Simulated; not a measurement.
# Hg2Cs4Se4, a composed functional: a self-consistent calculation at fixed positions

Program: an electronic-structure code (development build), plane waves with its own PAW datasets. The cell is strained, with displaced atoms. It was generated, and needn't be a real material.

## Input

Lengths are in Å, energies in eV and positions fractional. Keys for the starting density, mixing and convergence are left out.

```yaml
crystal:
  lattice:
    - [8.062635, 0.131445, 0.305026]
    - [0.165897, 10.132095, -0.076125]
    - [0.175572, -0.034718, 4.604438]
  atoms:
    - { symbol: Hg, position: [0.494412, 0.501024, 0.027386] }
    - { symbol: Hg, position: [0.981689, 0.995728, 0.0093] }
    - { symbol: Cs, position: [0.370669, 0.825337, 0.482879] }
    - { symbol: Cs, position: [0.603914, 0.16994, 0.510648] }
    - { symbol: Cs, position: [0.891691, 0.667897, 0.436494] }
    - { symbol: Cs, position: [0.098792, 0.344761, 0.540182] }
    - { symbol: Se, position: [0.244086, 0.589141, 0.012982] }
    - { symbol: Se, position: [0.777738, 0.408585, 0.021823] }
    - { symbol: Se, position: [0.722502, 0.914221, 0.9782] }
    - { symbol: Se, position: [0.276247, 0.093312, 0.002492] }
kpoints:
  mp_grid: { grid: [3, 2, 4], shift: [0.5, 0.5, 0.0] }
magnetization:
  spin_polarized: false
scf:
  occupations: { method: fermi_dirac }
  lower_state_search: "off"
hamiltonian:
  pseudopotentials: { kind: paw }
  xc:
    exchange: { pbe: { weight: 1.0, kappa: 0.779, mu: 0.1478 } }
    correlation: pbe
basis:
  ecutwfc: 420
```

## Result

- Free energy: -71517.8227 eV per cell, -7151.7823 eV per atom (its zero depends on the PAW datasets)
- Energy extrapolated to zero smearing: -71517.8227 eV per cell
- Valence electrons: 140
- k-points at the start of the run: 12
- Spin: not polarised

Electrons near each atom are the smooth valence density's integral over a sphere (radii in Å: Hg 1.40, Cs 1.40, Se 1.40). The spheres may overlap, only waves up to 11 Å⁻¹ are summed, and the values aren't ionic charges.

| Atom | Electrons |
|---|---|
| Hg 1 | 18.87 |
| Hg 2 | 18.71 |
| Cs 3 | 6.70 |
| Cs 4 | 6.70 |
| Cs 5 | 6.69 |
| Cs 6 | 6.70 |
| Se 7 | 15.33 |
| Se 8 | 15.05 |
| Se 9 | 15.15 |
| Se 10 | 14.93 |

Long-wave Fourier components of the smooth valence density, as its integral over the cell times exp(-iG·r), in electrons:

| h k l | d, Å | Re | Im |
|---|---|---|---|
| 0 1 0 | 10.127 | -0.85 | 0.22 |
| 1 0 0 | 8.042 | -1.19 | 0.69 |
| 1 1 0 | 6.403 | 19.3 | 2.97 |
| 1 -1 0 | 6.197 | 16.9 | 3.19 |
| 0 2 0 | 5.064 | 45.4 | 0.50 |
| 0 0 1 | 4.594 | 64.5 | -5.98 |
| 1 2 0 | 4.351 | -36.6 | 5.62 |
| 1 -2 0 | 4.221 | 36.0 | -1.82 |
| 0 1 -1 | 4.211 | -1.48 | -5.89 |
| 0 1 1 | 4.157 | 2.63 | 5.42 |
| 1 0 1 | 4.127 | -1.57 | 2.06 |
| 2 0 0 | 4.021 | -16.3 | 8.08 |
| 1 0 -1 | 3.864 | -1.57 | 0.51 |
| 1 1 1 | 3.824 | 27.5 | -3.18 |

This state isn't known to be the ground state.
